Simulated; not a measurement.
# Ga4Ca, PBE: a self-consistent calculation at fixed positions

Program: an electronic-structure code (development build), plane waves with its own PAW datasets. The cell is a known structure type with other elements put in, then strained and with its atoms displaced. It was generated, and needn't be a real material.

## Input

Lengths are in Å, energies in eV and positions fractional. Keys for the starting density, mixing and convergence are left out.

```yaml
crystal:
  lattice:
    - [0.00082, 4.353234, 0.026626]
    - [4.352395, 0.00082, 0.005191]
    - [2.169924, 2.142749, -5.564464]
  atoms:
    - { symbol: Ga, position: [0.342354, 0.394868, 0.23434] }
    - { symbol: Ga, position: [0.613619, 0.602388, 0.773574] }
    - { symbol: Ca, position: [0.022006, 0.072192, 0.961077] }
    - { symbol: Ga, position: [0.726415, 0.274956, 0.490475] }
    - { symbol: Ga, position: [0.217915, 0.795153, 0.465061] }
kpoints:
  mp_grid: { grid: [5, 5, 3], shift: [0.0, 0.5, 0.0] }
magnetization:
  spin_polarized: false
scf:
  occupations: { method: fermi_dirac }
  lower_state_search: "off"
hamiltonian:
  pseudopotentials: { kind: paw }
  xc: pbe
basis:
  ecutwfc: 420
```

## Result

- Free energy: -16950.4906 eV per cell, -3390.0981 eV per atom (its zero depends on the PAW datasets)
- Energy extrapolated to zero smearing: -16950.4636 eV per cell
- Valence electrons: 62
- k-points at the start of the run: 38
- Spin: not polarised

Electrons near each atom are the smooth valence density's integral over a sphere (radii in Å: Ga 1.40, Ca 1.40). The spheres may overlap, only waves up to 11 Å⁻¹ are summed, and the values aren't ionic charges.

| Atom | Electrons |
|---|---|
| Ga 1 | 12.21 |
| Ga 2 | 12.09 |
| Ca 3 | 8.37 |
| Ga 4 | 12.02 |
| Ga 5 | 12.06 |

Long-wave Fourier components of the smooth valence density, as its integral over the cell times exp(-iG·r), in electrons:

| h k l | d, Å | Re | Im |
|---|---|---|---|
| 0 0 1 | 5.580 | -12.0 | -1.29 |
| 1 0 0 | 4.072 | -6.31 | -2.78 |
| 0 1 0 | 4.058 | -9.19 | -3.48 |
| 0 1 1 | 4.052 | -7.59 | -1.23 |
| 1 0 1 | 4.039 | -12.5 | -1.93 |
| 1 1 1 | 3.078 | 5.18 | -1.44 |
| 1 -1 0 | 3.077 | 6.31 | -3.00 |
| 1 0 -1 | 2.845 | 17.5 | -0.07 |
| 0 1 -1 | 2.831 | 10.6 | -2.25 |
| 0 1 2 | 2.825 | 14.6 | -0.35 |
| 1 0 2 | 2.811 | 15.8 | 3.94 |
| 0 0 2 | 2.790 | 4.18 | 8.05 |
| 1 1 0 | 2.707 | 22.4 | -3.43 |
| 1 -1 -1 | 2.703 | 20.3 | 4.49 |

This state isn't known to be the ground state.
